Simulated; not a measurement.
# V2Ni4, r2SCAN: a self-consistent calculation at fixed positions

Program: an electronic-structure code (development build), plane waves with its own PAW datasets. The cell is a known structure type with other elements put in, at an estimated volume. It was generated, and needn't be a real material.

## Input

Lengths are in Å, energies in eV and positions fractional. Keys for the starting density, mixing and convergence are left out.

```yaml
crystal:
  lattice:
    - [0.0, 3.299376, 3.299376]
    - [3.299376, 0.0, 3.299376]
    - [3.299376, 3.299376, 0.0]
  atoms:
    - { symbol: V, position: [0.0, 0.0, 0.0] }
    - { symbol: V, position: [0.25, 0.25, 0.25] }
    - { symbol: Ni, position: [0.625, 0.625, 0.625] }
    - { symbol: Ni, position: [0.125, 0.625, 0.625] }
    - { symbol: Ni, position: [0.625, 0.625, 0.125] }
    - { symbol: Ni, position: [0.625, 0.125, 0.625] }
kpoints:
  mp_grid: { grid: [5, 5, 5], shift: [0.0, 0.0, 0.0] }
magnetization:
  spin_polarized: false
scf:
  occupations: { method: fermi_dirac }
  lower_state_search: "off"
hamiltonian:
  pseudopotentials: { kind: paw }
  xc: r2scan
basis:
  ecutwfc: 500
```

## Result

- Free energy: -29215.4991 eV per cell, -4869.2498 eV per atom (its zero depends on the PAW datasets)
- Energy extrapolated to zero smearing: -29215.3239 eV per cell
- Valence electrons: 98
- k-points at the start of the run: 10
- Spin: not polarised

Electrons near each atom are the smooth valence density's integral over a sphere (radii in Å: V 1.40, Ni 1.38). The spheres may overlap, only waves up to 11 Å⁻¹ are summed, and the values aren't ionic charges.

| Atom | Electrons |
|---|---|
| V 1 | 12.02 |
| V 2 | 12.02 |
| Ni 3 | 18.11 |
| Ni 4 | 18.11 |
| Ni 5 | 18.11 |
| Ni 6 | 18.11 |

Long-wave Fourier components of the smooth valence density, as the integral over the cell of the density times exp(-iG·r), in electrons:

| h k l | d, Å | Re | Im |
|---|---|---|---|
| 0 0 1 | 3.810 | -11.6 | 11.6 |
| 0 1 0 | 3.810 | -11.6 | 11.6 |
| 1 0 0 | 3.810 | -11.6 | 11.6 |
| 1 1 1 | 3.810 | -11.6 | -11.6 |
| 0 1 -1 | 2.333 | 13.3 | 0.00 |
| 1 0 -1 | 2.333 | 13.3 | 0.00 |
| 1 1 2 | 2.333 | 13.3 | 0.00 |
| 1 2 1 | 2.333 | 13.3 | 0.00 |
| 1 -1 0 | 2.333 | 13.3 | 0.00 |
| 2 1 1 | 2.333 | 13.3 | 0.00 |
| 0 1 2 | 1.990 | 20.3 | 20.3 |
| 0 2 1 | 1.990 | 20.3 | 20.3 |
| 1 0 2 | 1.990 | 20.3 | 20.3 |
| 1 2 2 | 1.990 | 20.3 | -20.3 |

This state isn't known to be the ground state. Spin polarisation was switched off, and a magnetic state may lie much lower.
